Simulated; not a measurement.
# Cs2F6Co, a composed functional: a self-consistent calculation at fixed positions

Program: an electronic-structure code (development build), plane waves with its own PAW datasets. The cell is a slab in vacuum. It was generated, and needn't be a real material.

## Input

Lengths are in Å, energies in eV and positions fractional. Keys for the starting density, mixing and convergence are left out.

```yaml
crystal:
  lattice:
    - [6.363584, 0.0, 0.0]
    - [0.043049, 6.334085, 0.0]
    - [0.0, 0.0, 19.72742256]
  atoms:
    - { symbol: Cs, position: [0.89645, 0.596272, 0.54418603] }
    - { symbol: Cs, position: [0.393133, 0.095127, 0.54304493] }
    - { symbol: F, position: [0.098815, 0.294358, 0.4308723] }
    - { symbol: F, position: [0.707725, 0.289012, 0.43087757] }
    - { symbol: F, position: [0.70204, 0.903782, 0.43090391] }
    - { symbol: F, position: [0.101506, 0.902425, 0.43138722] }
    - { symbol: F, position: [0.897441, 0.09708, 0.51843579] }
    - { symbol: F, position: [0.396714, 0.59126, 0.5691277] }
    - { symbol: Co, position: [0.901291, 0.098828, 0.4310863] }
kpoints:
  mp_grid: { grid: [3, 3, 1], shift: [0.0, 0.5, 0.0] }
magnetization:
  spin_polarized: false
scf:
  occupations: { method: fermi_dirac, width: 0.0111 }
  lower_state_search: "off"
hamiltonian:
  pseudopotentials: { kind: paw }
  xc: { exchange: r2scan, correlation: pbe }
efield:
  axis: 3
  dipole_correction: true
basis:
  ecutwfc: 500
```

## Result

- Free energy: -21362.5956 eV per cell, -2373.6217 eV per atom (its zero depends on the PAW datasets)
- Energy extrapolated to zero smearing: -21362.5857 eV per cell
- Valence electrons: 77
- k-points at the start of the run: 5
- Spin: not polarised

Electrons near each atom are the smooth valence density's integral over a sphere (radii in Å: Cs 1.40, F 0.96, Co 1.39). The spheres may overlap, only waves up to 11 Å⁻¹ are summed, and the values aren't ionic charges.

| Atom | Electrons |
|---|---|
| Cs 1 | 6.68 |
| Cs 2 | 6.68 |
| F 3 | 6.72 |
| F 4 | 6.75 |
| F 5 | 6.72 |
| F 6 | 6.72 |
| F 7 | 6.77 |
| F 8 | 6.64 |
| Co 9 | 18.81 |

Long-wave Fourier components of the smooth valence density, as the integral over the cell of the density times exp(-iG·r), in electrons:

| h k l | d, Å | Re | Im |
|---|---|---|---|
| 0 0 1 | 19.727 | -70.7 | -10.5 |
| 0 0 2 | 9.864 | 53.2 | 18.4 |
| 0 0 3 | 6.576 | -28.9 | -21.9 |
| 1 0 0 | 6.363 | 19.4 | 13.5 |
| 0 1 0 | 6.334 | 19.6 | -14.2 |
| 1 0 1 | 6.056 | -10.9 | -22.3 |
| 1 0 -1 | 6.056 | -25.1 | -2.79 |
| 0 1 1 | 6.031 | -25.3 | 2.98 |
| 0 1 -1 | 6.031 | -11.1 | 23.2 |
| 1 0 2 | 5.347 | 1.56 | 27.1 |
| 1 0 -2 | 5.347 | 26.6 | -7.42 |
| 0 1 2 | 5.330 | 26.8 | 7.68 |
| 0 1 -2 | 5.330 | 1.81 | -28.2 |
| 0 0 4 | 4.932 | 3.39 | 20.3 |

This state isn't known to be the ground state. Spin polarisation was switched off, and a magnetic state may lie much lower.
